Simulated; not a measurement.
# Mn2, PBE with spin-orbit coupling: a self-consistent calculation at fixed positions

Program: an electronic-structure code (development build), plane waves with its own PAW datasets. The cell is a known structure type with other elements put in, at an estimated volume. It was generated, and needn't be a real material.

## Input

Lengths are in Å, energies in eV and positions fractional. Keys for the starting density, mixing and convergence are left out.

```yaml
crystal:
  lattice:
    - [2.68855532, 0.0, 0.0]
    - [0.0, 2.68855532, 0.0]
    - [0.0, 0.0, 3.8021914]
  atoms:
    - { symbol: Mn, position: [0.0, 0.0, 0.0], spin: 3.93, spin_axis: [0.0, 0.0, 1.0] }
    - { symbol: Mn, position: [0.5, 0.5, 0.5], spin: 3.93, spin_axis: [1.0, 0.0, 0.0] }
kpoints:
  mp_grid: { grid: [7, 7, 5], shift: [0.5, 0.5, 0.0] }
magnetization:
  noncollinear: true
  spin_orbit: true
scf:
  occupations: { method: methfessel_paxton, width: 0.0352 }
hamiltonian:
  pseudopotentials: { kind: paw_fr }
  xc: pbe
basis:
  ecutwfc: 420
```

## Result

The moments were held by a constraint that the input above leaves out: spin_locking {"lock_directions": true}.

- Free energy: -7797.3120 eV per cell, -3898.6560 eV per atom (its zero depends on the PAW datasets)
- Energy extrapolated to zero smearing: -7797.3120 eV per cell
- Valence electrons: 30
- k-points at the start of the run: 72
- Spin: spinor wavefunctions
- Total spin moment of the cell: about (2.6, 0.0, 2.6) μB

Electrons near each atom are the smooth valence density's integral over a sphere (radii in Å: Mn 1.40). The spheres may overlap, only waves up to 11 Å⁻¹ are summed, and the values aren't ionic charges. The spin moments are the program's own, under a smooth weight round each atom that overlaps its neighbours', so an atom can show some of a neighbour's spin and they needn't add up to the total.

| Atom | Electrons | Spin moment (x, y, z), μB |
|---|---|---|
| Mn 1 | 14.51 | 0.03, 0.00, 2.45 |
| Mn 2 | 14.51 | 2.45, 0.00, 0.03 |

Long-wave Fourier components of the smooth valence density, as its integral over the cell times exp(-iG·r), in electrons:

| h k l | d, Å | Re | Im |
|---|---|---|---|
| 0 1 1 | 2.195 | 16.3 | 0.00 |
| 0 1 -1 | 2.195 | 16.3 | 0.00 |
| 1 0 1 | 2.195 | 16.3 | 0.00 |
| 1 0 -1 | 2.195 | 16.3 | 0.00 |
| 0 0 2 | 1.901 | 14.1 | 0.00 |
| 1 1 0 | 1.901 | 14.1 | 0.00 |
| 1 -1 0 | 1.901 | 14.1 | 0.00 |
| 1 1 2 | 1.344 | 8.70 | 0.00 |
| 1 1 -2 | 1.344 | 8.70 | 0.00 |
| 1 -1 2 | 1.344 | 8.70 | 0.00 |
| 1 -1 -2 | 1.344 | 8.70 | 0.00 |
| 0 2 0 | 1.344 | 8.64 | 0.00 |
| 2 0 0 | 1.344 | 8.64 | 0.00 |
| 0 1 3 | 1.146 | 6.07 | 0.00 |
